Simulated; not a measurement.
# Ag2Be4, a composed functional: a self-consistent calculation at fixed positions

Program: an electronic-structure code (development build), plane waves with its own PAW datasets. The cell matches entry 1509228 of the Crystallography Open Database, at 1.008 times its volume per atom.

## Input

Lengths are in Å, energies in eV and positions fractional. Keys for the starting density, mixing and convergence are left out.

```yaml
crystal:
  lattice:
    - [0.0, 3.152026, 3.152026]
    - [3.152026, 0.0, 3.152026]
    - [3.152026, 3.152026, 0.0]
  atoms:
    - { symbol: Ag, position: [0.0, 0.0, 0.0] }
    - { symbol: Ag, position: [0.25, 0.25, 0.25] }
    - { symbol: Be, position: [0.625, 0.625, 0.625] }
    - { symbol: Be, position: [0.125, 0.625, 0.625] }
    - { symbol: Be, position: [0.625, 0.625, 0.125] }
    - { symbol: Be, position: [0.625, 0.125, 0.625] }
kpoints:
  mp_grid: { grid: [3, 3, 3], shift: [0, 0, 0] }
magnetization:
  spin_polarized: false
scf:
  occupations: { method: cold, width: 0.028 }
hamiltonian:
  pseudopotentials: { kind: paw }
  xc:
    exchange: hjs_pbesol
    correlation: pbesol
    exx: { coeff: 0.315, omega: 0.274 }
basis:
  ecutwfc: 420
```

## Result

The hybrid ran on the mesh above. Its free energy and density were then corrected to a 5×5×5 mesh, by adding the change that a PBEsol run showed between the two meshes.

- Free energy: -15464.8252 eV per cell, -2577.4709 eV per atom (its zero depends on the PAW datasets)
- Valence electrons: 46
- k-points at the start of the run: 4
- Spin: not polarised

Electrons near each atom are the smooth valence density's integral over a sphere (radii in Å: Ag 1.40, Be 1.31). The spheres may overlap, only waves up to 11 Å⁻¹ are summed, and the values aren't ionic charges.

| Atom | Electrons |
|---|---|
| Ag 1 | 18.43 |
| Ag 2 | 18.43 |
| Be 3 | 2.19 |
| Be 4 | 2.19 |
| Be 5 | 2.19 |
| Be 6 | 2.19 |

Long-wave Fourier components of the smooth valence density, as its integral over the cell times exp(-iG·r), in electrons:

| h k l | d, Å | Re | Im |
|---|---|---|---|
| 0 0 1 | 3.640 | 13.0 | -13.0 |
| 0 1 0 | 3.640 | 13.0 | -13.0 |
| 1 0 0 | 3.640 | 13.0 | -13.0 |
| 1 1 1 | 3.640 | 13.0 | 13.0 |
| 0 1 -1 | 2.229 | 19.2 | 0.00 |
| 1 0 -1 | 2.229 | 19.2 | 0.00 |
| 1 1 2 | 2.229 | 19.2 | 0.00 |
| 1 2 1 | 2.229 | 19.2 | 0.00 |
| 1 -1 0 | 2.229 | 19.2 | 0.00 |
| 2 1 1 | 2.229 | 19.2 | 0.00 |
| 0 1 2 | 1.901 | 7.68 | 7.68 |
| 0 2 1 | 1.901 | 7.68 | 7.68 |
| 1 0 2 | 1.901 | 7.68 | 7.68 |
| 1 1 -1 | 1.901 | 7.68 | -7.68 |

This state isn't known to be the ground state.
